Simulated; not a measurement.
# I8Ta2In2, PBE: a self-consistent calculation at fixed positions

Program: an electronic-structure code (development build), plane waves with its own PAW datasets. The cell is a known structure type with other elements put in, then strained and with its atoms displaced. It was generated, and needn't be a real material.

## Input

Lengths are in Å, energies in eV and positions fractional. Keys for the starting density, mixing and convergence are left out.

```yaml
crystal:
  lattice:
    - [6.982956, -0.041124, 0.04412]
    - [-0.049169, 8.046106, 0.046509]
    - [-0.13833, 0.042611, 7.057142]
  atoms:
    - { symbol: I, position: [0.241296, 0.110035, 0.598753] }
    - { symbol: I, position: [0.756677, 0.107542, 0.895568] }
    - { symbol: I, position: [0.759553, 0.876493, 0.386976] }
    - { symbol: I, position: [0.23125, 0.880253, 0.094418] }
    - { symbol: I, position: [0.294815, 0.400621, 0.061305] }
    - { symbol: I, position: [0.706765, 0.401128, 0.42132] }
    - { symbol: I, position: [0.716601, 0.613283, 0.945357] }
    - { symbol: I, position: [0.282387, 0.614526, 0.565531] }
    - { symbol: Ta, position: [0.507543, 0.684769, 0.246137] }
    - { symbol: Ta, position: [0.493645, 0.33316, 0.754008] }
    - { symbol: In, position: [0.010943, 0.192469, 0.244658] }
    - { symbol: In, position: [0.985935, 0.823407, 0.746306] }
kpoints:
  mp_grid: { grid: [3, 3, 3], shift: [0.0, 0.5, 0.5] }
magnetization:
  spin_polarized: false
scf:
  occupations: { method: fermi_dirac }
  lower_state_search: "off"
hamiltonian:
  pseudopotentials: { kind: paw }
  xc: pbe
basis:
  ecutwfc: 420
```

## Result

- Free energy: -91163.5087 eV per cell, -7596.9591 eV per atom (its zero depends on the PAW datasets)
- Energy extrapolated to zero smearing: -91163.3081 eV per cell
- Valence electrons: 188
- k-points at the start of the run: 14
- Spin: not polarised

Electrons near each atom are the smooth valence density's integral over a sphere (radii in Å: I 1.40, Ta 1.40, In 1.40). The spheres may overlap, only waves up to 11 Å⁻¹ are summed, and the values aren't ionic charges.

| Atom | Electrons |
|---|---|
| I 1 | 15.15 |
| I 2 | 15.15 |
| I 3 | 15.22 |
| I 4 | 15.16 |
| I 5 | 15.20 |
| I 6 | 15.15 |
| I 7 | 15.19 |
| I 8 | 15.15 |
| Ta 9 | 11.25 |
| Ta 10 | 11.09 |
| In 11 | 11.43 |
| In 12 | 11.47 |

Long-wave Fourier components of the smooth valence density, as its integral over the cell times exp(-iG·r), in electrons:

| h k l | d, Å | Re | Im |
|---|---|---|---|
| 0 1 0 | 8.045 | -3.08 | 4.26 |
| 0 0 1 | 7.058 | 2.51 | -2.01 |
| 1 0 0 | 6.982 | -9.98 | 0.41 |
| 0 1 1 | 5.337 | 7.16 | 2.59 |
| 1 -1 0 | 5.304 | 33.5 | -0.58 |
| 0 1 -1 | 5.275 | -7.58 | -2.54 |
| 1 1 0 | 5.243 | 28.1 | 0.59 |
| 1 0 -1 | 4.997 | -2.65 | 0.93 |
| 1 0 1 | 4.931 | 2.09 | 1.86 |
| 1 -1 -1 | 4.277 | -24.7 | 2.18 |
| 1 1 -1 | 4.213 | 30.6 | 0.63 |
| 1 -1 1 | 4.205 | 28.7 | 1.17 |
| 1 1 1 | 4.204 | -31.2 | 3.23 |
| 0 2 0 | 4.023 | -5.40 | 1.81 |

This state isn't known to be the ground state.
